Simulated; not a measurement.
# Zn4Ca2Sb4, r2SCAN: a self-consistent calculation at fixed positions

Program: an electronic-structure code (development build), plane waves with its own PAW datasets. The cell is strained, with displaced atoms. It was generated, and needn't be a real material.

## Input

Lengths are in Å, energies in eV and positions fractional. Keys for the starting density, mixing and convergence are left out.

```yaml
crystal:
  lattice:
    - [6.597925, 3.787675, 0.169414]
    - [-2.11591, 3.643225, 0.023894]
    - [0.122289, 0.116974, 7.420187]
  atoms:
    - { symbol: Zn, position: [0.157759, 0.543108, 0.629154] }
    - { symbol: Zn, position: [0.651819, 0.997395, 0.636743] }
    - { symbol: Zn, position: [0.326043, 0.02513, 0.356506] }
    - { symbol: Zn, position: [0.829594, 0.489149, 0.372805] }
    - { symbol: Ca, position: [0.980999, 0.983686, 0.005461] }
    - { symbol: Ca, position: [0.506045, 0.493427, 0.023303] }
    - { symbol: Sb, position: [0.187001, 0.566237, 0.242348] }
    - { symbol: Sb, position: [0.665946, 0.937806, 0.255947] }
    - { symbol: Sb, position: [0.341378, 0.971073, 0.771984] }
    - { symbol: Sb, position: [0.830611, 0.47187, 0.75202] }
kpoints:
  mp_grid: { grid: [3, 4, 3], shift: [0.5, 0.5, 0.0] }
magnetization:
  spin_polarized: false
scf:
  occupations: { method: gaussian, width: 0.1483 }
  lower_state_search: "off"
hamiltonian:
  pseudopotentials: { kind: paw }
  xc: r2scan
basis:
  ecutwfc: 500
```

## Result

- Free energy: -42946.6930 eV per cell, -4294.6693 eV per atom (its zero depends on the PAW datasets)
- Energy extrapolated to zero smearing: -42946.6930 eV per cell
- Valence electrons: 128
- k-points at the start of the run: 18
- Spin: not polarised

Electrons near each atom are the smooth valence density's integral over a sphere (radii in Å: Zn 1.40, Ca 1.40, Sb 1.40). The spheres may overlap, only waves up to 11 Å⁻¹ are summed, and the values aren't ionic charges.

| Atom | Electrons |
|---|---|
| Zn 1 | 11.20 |
| Zn 2 | 11.29 |
| Zn 3 | 11.35 |
| Zn 4 | 11.25 |
| Ca 5 | 8.48 |
| Ca 6 | 8.55 |
| Sb 7 | 13.38 |
| Sb 8 | 13.40 |
| Sb 9 | 13.34 |
| Sb 10 | 13.36 |

Long-wave Fourier components of the smooth valence density, as its integral over the cell times exp(-iG·r), in electrons:

| h k l | d, Å | Re | Im |
|---|---|---|---|
| 1 0 0 | 7.602 | -2.62 | 0.69 |
| 0 0 1 | 7.414 | -10.0 | -1.83 |
| 1 0 1 | 5.430 | -2.88 | 0.24 |
| 1 0 -1 | 5.194 | 1.08 | -2.62 |
| 0 1 0 | 4.213 | 0.32 | 9.93 |
| 2 0 0 | 3.801 | -27.1 | 1.10 |
| 0 0 2 | 3.707 | -32.9 | 0.39 |
| 1 -1 0 | 3.693 | -29.9 | -1.38 |
| 0 1 1 | 3.681 | 5.96 | 0.74 |
| 1 1 0 | 3.676 | -20.3 | -0.84 |
| 0 1 -1 | 3.645 | -3.22 | -0.27 |
| 2 0 1 | 3.445 | 12.9 | 7.93 |
| 1 0 2 | 3.392 | 3.35 | 1.63 |
| 1 1 1 | 3.336 | 33.5 | 0.27 |

This state isn't known to be the ground state.
